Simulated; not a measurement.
# RbF3V, ωPBEh: a self-consistent calculation at fixed positions

Program: an electronic-structure code (development build), plane waves with its own PAW datasets. The cell matches entry 4344528 of the Crystallography Open Database, at 1.011 times its volume per atom.

## Input

Lengths are in Å, energies in eV and positions fractional. Keys for the starting density, mixing and convergence are left out.

```yaml
crystal:
  lattice:
    - [4.196808, 0.0, 0.0]
    - [0.0, 4.196808, 0.0]
    - [0.0, 0.0, 4.196808]
  atoms:
    - { symbol: Rb, position: [0.0, 0.0, 0.0] }
    - { symbol: F, position: [0.5, 0.5, 0.0] }
    - { symbol: F, position: [0.0, 0.5, 0.5] }
    - { symbol: F, position: [0.5, 0.0, 0.5] }
    - { symbol: V, position: [0.5, 0.5, 0.5], spin: 2.0 }
kpoints:
  mp_grid: { grid: [4, 4, 4], shift: [0, 0, 0] }
magnetization:
  spin_polarized: true
scf:
  occupations: { method: fermi_dirac }
hamiltonian:
  pseudopotentials: { kind: paw }
  xc: wpbeh
basis:
  ecutwfc: 420
```

## Result

- Free energy: -8613.3544 eV per cell, -1722.6709 eV per atom (its zero depends on the PAW datasets)
- Energy extrapolated to zero smearing: -8613.3544 eV per cell
- Valence electrons: 43
- k-points at the start of the run: 10
- Spin: collinear
- Total spin moment of the cell: about 3.0 μB

Electrons near each atom are the smooth valence density's integral over a sphere (radii in Å: Rb 1.40, F 0.96, V 1.40). The spheres may overlap, only waves up to 11 Å⁻¹ are summed, and the values aren't ionic charges. The spin moments are the program's own, from other spheres that don't overlap.

| Atom | Electrons | Spin moment, μB |
|---|---|---|
| Rb 1 | 7.48 | 0.00 |
| F 2 | 6.77 | 0.03 |
| F 3 | 6.77 | 0.03 |
| F 4 | 6.77 | 0.03 |
| V 5 | 12.17 | 2.29 |

Long-wave Fourier components of the smooth valence density, as its integral over the cell times exp(-iG·r), in electrons:

| h k l | d, Å | Re | Im |
|---|---|---|---|
| 0 0 1 | 4.197 | -10.5 | 0.00 |
| 0 1 0 | 4.197 | -10.5 | 0.00 |
| 1 0 0 | 4.197 | -10.5 | 0.00 |
| 0 1 1 | 2.968 | 6.91 | 0.00 |
| 0 1 -1 | 2.968 | 6.91 | 0.00 |
| 1 0 1 | 2.968 | 6.91 | 0.00 |
| 1 0 -1 | 2.968 | 6.91 | 0.00 |
| 1 1 0 | 2.968 | 6.91 | 0.00 |
| 1 -1 0 | 2.968 | 6.91 | 0.00 |
| 1 1 1 | 2.423 | 10.3 | 0.00 |
| 1 1 -1 | 2.423 | 10.3 | 0.00 |
| 1 -1 1 | 2.423 | 10.3 | 0.00 |
| 1 -1 -1 | 2.423 | 10.3 | 0.00 |
| 0 0 2 | 2.098 | 20.9 | 0.00 |

This state isn't known to be the ground state. A hybrid can settle in a wrong state on a partly filled d or f shell, so these values are doubtful.
